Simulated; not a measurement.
# Al2LuGe3BO4Li, r2SCAN: a self-consistent calculation at fixed positions

Program: an electronic-structure code (development build), plane waves with its own PAW datasets. The cell is a stack of two films. It was generated, and needn't be a real material.

## Input

Lengths are in Å, energies in eV and positions fractional. Keys for the starting density, mixing and convergence are left out.

```yaml
crystal:
  lattice:
    - [4.228396, -0.060567, 0.037298]
    - [2.059216, 3.753095, 0.006338]
    - [0.09125, -0.03379, 10.796245]
  atoms:
    - { symbol: Al, position: [0.469493, 0.022124, 0.085789] }
    - { symbol: Al, position: [0.139685, 0.695217, 0.471597] }
    - { symbol: Lu, position: [0.809192, 0.379873, 0.283649] }
    - { symbol: Ge, position: [0.473489, 0.012902, 0.434505] }
    - { symbol: Ge, position: [0.196189, 0.663154, 0.1475] }
    - { symbol: B, position: [0.641072, 0.371375, 0.723642] }
    - { symbol: Ge, position: [0.007958, 0.666229, 0.90883] }
    - { symbol: O, position: [0.058566, 0.068953, 0.680536] }
    - { symbol: O, position: [0.345306, 0.393813, 0.87166] }
    - { symbol: O, position: [0.035789, 0.013121, 0.972732] }
    - { symbol: O, position: [0.740747, 0.708936, 0.757721] }
    - { symbol: Li, position: [0.499147, 0.702655, 0.627317] }
kpoints:
  mp_grid: { grid: [5, 5, 2], shift: [0.0, 0.0, 0.0] }
magnetization:
  spin_polarized: false
scf:
  occupations: { method: fermi_dirac, width: 0.0448 }
  lower_state_search: "off"
hamiltonian:
  pseudopotentials: { kind: paw }
  xc: r2scan
basis:
  ecutwfc: 500
```

## Result

- Free energy: -31358.9679 eV per cell, -2613.2473 eV per atom (its zero depends on the PAW datasets)
- Energy extrapolated to zero smearing: -31358.9484 eV per cell
- Valence electrons: 103
- k-points at the start of the run: 26
- Spin: not polarised

Electrons near each atom are the smooth valence density's integral over a sphere (radii in Å: Al 1.40, Lu 1.40, Ge 1.40, B 1.15, O 0.95, Li 1.40). The spheres may overlap, only waves up to 11 Å⁻¹ are summed, and the values aren't ionic charges.

| Atom | Electrons |
|---|---|
| Al 1 | 2.03 |
| Al 2 | 2.07 |
| Lu 3 | 22.88 |
| Ge 4 | 13.20 |
| Ge 5 | 13.25 |
| B 6 | 2.56 |
| Ge 7 | 15.87 |
| O 8 | 5.52 |
| O 9 | 6.13 |
| O 10 | 5.76 |
| O 11 | 5.65 |
| Li 12 | 4.50 |

Long-wave Fourier components of the smooth valence density, as its integral over the cell times exp(-iG·r), in electrons:

| h k l | d, Å | Re | Im |
|---|---|---|---|
| 0 0 1 | 10.795 | 6.86 | -12.9 |
| 0 0 2 | 5.397 | -13.8 | 16.7 |
| 0 1 0 | 3.782 | -11.0 | 5.38 |
| 1 0 0 | 3.736 | 13.3 | 3.41 |
| 1 1 0 | 3.645 | 3.07 | -4.02 |
| 0 0 3 | 3.598 | 2.34 | 10.0 |
| 0 1 -1 | 3.576 | -1.57 | 3.35 |
| 0 1 1 | 3.563 | -24.1 | 22.7 |
| 1 0 1 | 3.550 | 27.5 | -10.1 |
| 1 0 -1 | 3.511 | 12.9 | -11.9 |
| 1 1 1 | 3.466 | -3.40 | 11.6 |
| 1 1 -1 | 3.441 | 21.6 | 30.1 |
| 0 1 -2 | 3.106 | 13.2 | 11.7 |
| 1 0 2 | 3.098 | -17.7 | -19.5 |

This state isn't known to be the ground state.
